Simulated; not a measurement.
# Al2O2Cl2, RPBE: a self-consistent calculation at fixed positions

Program: an electronic-structure code (development build), plane waves with its own PAW datasets. The cell matches entry 9009194 of the Crystallography Open Database, at 1.034 times its volume per atom.

## Input

Lengths are in Å, energies in eV and positions fractional. Keys for the starting density, mixing and convergence are left out.

```yaml
crystal:
  lattice:
    - [3.660513, 0.0, 0.0]
    - [0.0, 3.650401, 0.0]
    - [0.0, 0.0, 7.755838]
  atoms:
    - { symbol: Al, position: [0.0, 0.5, 0.07] }
    - { symbol: Al, position: [0.5, 0.0, 0.93] }
    - { symbol: O, position: [0.0, 0.0, 0.94] }
    - { symbol: O, position: [0.5, 0.5, 0.06] }
    - { symbol: Cl, position: [0.0, 0.0, 0.3] }
    - { symbol: Cl, position: [0.5, 0.5, 0.7] }
kpoints:
  mp_grid: { grid: [5, 5, 3], shift: [0.5, 0.5, 0.5] }
magnetization:
  spin_polarized: false
scf:
  occupations: { method: gaussian, width: 0.0837 }
  lower_state_search: "off"
hamiltonian:
  pseudopotentials: { kind: paw }
  xc: rpbe
basis:
  ecutwfc: 420
```

## Result

- Free energy: -4392.8702 eV per cell, -732.1450 eV per atom (its zero depends on the PAW datasets)
- Energy extrapolated to zero smearing: -4392.8702 eV per cell
- Valence electrons: 32
- k-points at the start of the run: 18
- Spin: not polarised

Electrons near each atom are the smooth valence density's integral over a sphere (radii in Å: Al 1.40, O 0.95, Cl 1.28). The spheres may overlap, only waves up to 11 Å⁻¹ are summed, and the values aren't ionic charges.

| Atom | Electrons |
|---|---|
| Al 1 | 2.98 |
| Al 2 | 2.98 |
| O 3 | 5.85 |
| O 4 | 5.85 |
| Cl 5 | 6.22 |
| Cl 6 | 6.22 |

Long-wave Fourier components of the smooth valence density, as its integral over the cell times exp(-iG·r), in electrons:

| h k l | d, Å | Re | Im |
|---|---|---|---|
| 0 0 1 | 7.756 | 10.7 | 0.00 |
| 0 0 2 | 3.878 | 0.90 | 0.00 |
| 1 0 1 | 3.310 | 0.00 | -4.55 |
| 1 0 -1 | 3.310 | 0.00 | 4.55 |
| 0 1 1 | 3.303 | 0.00 | -3.66 |
| 0 1 -1 | 3.303 | 0.00 | 3.66 |
| 1 0 2 | 2.662 | 0.00 | 8.53 |
| 1 0 -2 | 2.662 | 0.00 | -8.53 |
| 0 1 2 | 2.658 | 0.00 | 9.34 |
| 0 1 -2 | 2.658 | 0.00 | -9.34 |
| 0 0 3 | 2.585 | 7.87 | 0.00 |
| 1 1 0 | 2.585 | 13.4 | 0.00 |
| 1 -1 0 | 2.585 | 13.4 | 0.00 |
| 1 1 1 | 2.452 | 5.71 | 0.00 |

This state isn't known to be the ground state.
